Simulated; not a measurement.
# GeAg2S4Ba, BLYP: a self-consistent calculation at fixed positions

Program: an electronic-structure code (development build), plane waves with its own PAW datasets. The cell is strained, with displaced atoms. It was generated, and needn't be a real material. It carries a charge of +1 e.

## Input

Lengths are in Å, energies in eV and positions fractional. Keys for the starting density, mixing and convergence are left out.

```yaml
crystal:
  lattice:
    - [-3.360554, 3.476772, 3.935808]
    - [3.36488, -3.52427, 3.979945]
    - [3.258279, 3.421994, -3.976261]
  atoms:
    - { symbol: Ge, position: [0.523035, 0.513006, 0.018736] }
    - { symbol: Ag, position: [0.730815, 0.218519, 0.494079] }
    - { symbol: Ag, position: [0.234062, 0.717722, 0.452931] }
    - { symbol: S, position: [0.490508, 0.495566, 0.350721] }
    - { symbol: S, position: [0.457792, 0.84701, 0.024235] }
    - { symbol: S, position: [0.174533, 0.183491, 0.656775] }
    - { symbol: S, position: [0.869942, 0.459484, 0.018089] }
    - { symbol: Ba, position: [0.99669, 0.962311, 0.009164] }
kpoints:
  mp_grid: { grid: [4, 4, 4], shift: [0.0, 0.5, 0.0] }
magnetization:
  spin_polarized: false
scf:
  occupations: { method: fermi_dirac }
  lower_state_search: "off"
hamiltonian:
  pseudopotentials: { kind: paw }
  xc: blyp
total_charge: 1
basis:
  ecutwfc: 420
```

## Result

- Free energy: -29125.4041 eV per cell, -3640.6755 eV per atom (its zero depends on the PAW datasets)
- Energy extrapolated to zero smearing: -29125.3539 eV per cell
- Valence electrons: 85
- k-points at the start of the run: 32
- Spin: not polarised

Electrons near each atom are the smooth valence density's integral over a sphere (radii in Å: Ge 1.40, Ag 1.40, S 1.32, Ba 1.40). The spheres may overlap, only waves up to 11 Å⁻¹ are summed, and the values aren't ionic charges.

| Atom | Electrons |
|---|---|
| Ge 1 | 13.50 |
| Ag 2 | 18.01 |
| Ag 3 | 18.08 |
| S 4 | 5.41 |
| S 5 | 5.41 |
| S 6 | 5.40 |
| S 7 | 5.45 |
| Ba 8 | 7.33 |

Long-wave Fourier components of the smooth valence density, as the integral over the cell of the density times exp(-iG·r), in electrons:

| h k l | d, Å | Re | Im |
|---|---|---|---|
| 0 1 -1 | 5.230 | -13.7 | 0.98 |
| 1 0 0 | 5.169 | -9.34 | -0.43 |
| 0 1 0 | 5.081 | -10.1 | 0.74 |
| 1 0 -1 | 5.076 | -3.94 | -0.63 |
| 1 -1 0 | 4.850 | -12.3 | 1.66 |
| 0 0 1 | 4.705 | -9.70 | -7.95 |
| 1 1 -1 | 3.958 | -19.0 | -4.46 |
| 1 -1 1 | 3.448 | 32.7 | 0.07 |
| 1 -1 -1 | 3.311 | 31.4 | -7.46 |
| 0 2 -1 | 3.080 | 36.0 | 16.1 |
| 2 0 -1 | 3.053 | 37.0 | 9.08 |
| 1 1 -2 | 3.040 | 38.6 | -7.87 |
| 1 1 0 | 3.018 | 35.5 | -0.25 |
| 1 -2 1 | 2.895 | -1.69 | 3.53 |

This state isn't known to be the ground state.
